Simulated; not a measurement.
# S8Si8Hf8, PBEsol: a self-consistent calculation at fixed positions

Program: an electronic-structure code (development build), plane waves with its own PAW datasets. The cell is disordered. It was generated, and needn't be a real material.

## Input

Lengths are in Å, energies in eV and positions fractional. Keys for the starting density, mixing and convergence are left out.

```yaml
crystal:
  lattice:
    - [8.048122, -0.695123, -1.21831]
    - [-0.958376, 6.519998, 0.223183]
    - [0.478912, -0.126509, 7.61658]
  atoms:
    - { symbol: S, position: [0.186255, 0.874528, 0.700477] }
    - { symbol: S, position: [0.432803, 0.802615, 0.788026] }
    - { symbol: S, position: [0.340329, 0.392689, 0.817108] }
    - { symbol: S, position: [0.817305, 0.85346, 0.732696] }
    - { symbol: S, position: [0.197299, 0.621993, 0.892653] }
    - { symbol: S, position: [0.892588, 0.215015, 0.980947] }
    - { symbol: S, position: [0.403591, 0.334304, 0.547778] }
    - { symbol: S, position: [0.83786, 0.909748, 0.38336] }
    - { symbol: Si, position: [0.322783, 0.752432, 0.15756] }
    - { symbol: Si, position: [0.606779, 0.573362, 0.775702] }
    - { symbol: Si, position: [0.631735, 0.2555, 0.882618] }
    - { symbol: Si, position: [0.519774, 0.12833, 0.386312] }
    - { symbol: Si, position: [0.046889, 0.763871, 0.309257] }
    - { symbol: Si, position: [0.791008, 0.225221, 0.301899] }
    - { symbol: Si, position: [0.210191, 0.571466, 0.582897] }
    - { symbol: Si, position: [0.231737, 0.075674, 0.382449] }
    - { symbol: Hf, position: [0.85361, 0.535963, 0.541265] }
    - { symbol: Hf, position: [0.639583, 0.915627, 0.075383] }
    - { symbol: Hf, position: [0.561567, 0.449991, 0.164898] }
    - { symbol: Hf, position: [0.206438, 0.067252, 0.00727] }
    - { symbol: Hf, position: [0.033064, 0.177946, 0.613773] }
    - { symbol: Hf, position: [0.514544, 0.731107, 0.467537] }
    - { symbol: Hf, position: [0.113286, 0.393617, 0.241551] }
    - { symbol: Hf, position: [0.894394, 0.617017, 0.994816] }
kpoints:
  mp_grid: { grid: [3, 3, 3], shift: [0.0, 0.5, 0.5] }
magnetization:
  spin_polarized: false
scf:
  occupations: { method: gaussian, width: 0.1835 }
  lower_state_search: "off"
hamiltonian:
  pseudopotentials: { kind: paw }
  xc: pbesol
basis:
  ecutwfc: 420
```

## Result

- Free energy: -136834.9724 eV per cell, -5701.4572 eV per atom (its zero depends on the PAW datasets)
- Energy extrapolated to zero smearing: -136834.8501 eV per cell
- Valence electrons: 288
- k-points at the start of the run: 14
- Spin: not polarised

Electrons near each atom are the smooth valence density's integral over a sphere (radii in Å: S 1.32, Si 1.40, Hf 1.40). The spheres may overlap, only waves up to 11 Å⁻¹ are summed, and the values aren't ionic charges.

| Atom | Electrons |
|---|---|
| S 1 | 5.75 |
| S 2 | 5.79 |
| S 3 | 5.82 |
| S 4 | 5.53 |
| S 5 | 5.90 |
| S 6 | 5.52 |
| S 7 | 5.73 |
| S 8 | 5.63 |
| Si 9 | 3.67 |
| Si 10 | 4.08 |
| Si 11 | 3.56 |
| Si 12 | 3.77 |
| Si 13 | 3.77 |
| Si 14 | 3.79 |
| Si 15 | 3.91 |
| Si 16 | 3.87 |
| Hf 17 | 24.02 |
| Hf 18 | 24.11 |
| Hf 19 | 24.04 |
| Hf 20 | 23.96 |
| Hf 21 | 24.09 |
| Hf 22 | 24.16 |
| Hf 23 | 24.18 |
| Hf 24 | 24.13 |

Long-wave Fourier components of the smooth valence density, as the integral over the cell of the density times exp(-iG·r), in electrons:

| h k l | d, Å | Re | Im |
|---|---|---|---|
| 1 0 0 | 7.916 | 16.7 | 10.9 |
| 0 0 1 | 7.604 | 14.4 | -23.4 |
| 0 1 0 | 6.413 | -28.4 | 8.84 |
| 1 0 -1 | 5.736 | -10.6 | -25.6 |
| 1 -1 0 | 5.669 | 28.3 | 12.9 |
| 1 0 1 | 5.263 | 0.15 | 19.6 |
| 0 1 -1 | 4.931 | 24.6 | -19.1 |
| 0 1 1 | 4.874 | 13.2 | 18.3 |
| 1 -1 -1 | 4.660 | -13.9 | -31.3 |
| 1 1 0 | 4.498 | -42.7 | -55.0 |
| 1 -1 1 | 4.438 | 13.2 | -29.8 |
| 1 1 -1 | 3.972 | -26.6 | 14.9 |
| 2 0 0 | 3.958 | 25.3 | -27.4 |
| 0 0 2 | 3.802 | 52.1 | -45.5 |

This state isn't known to be the ground state.
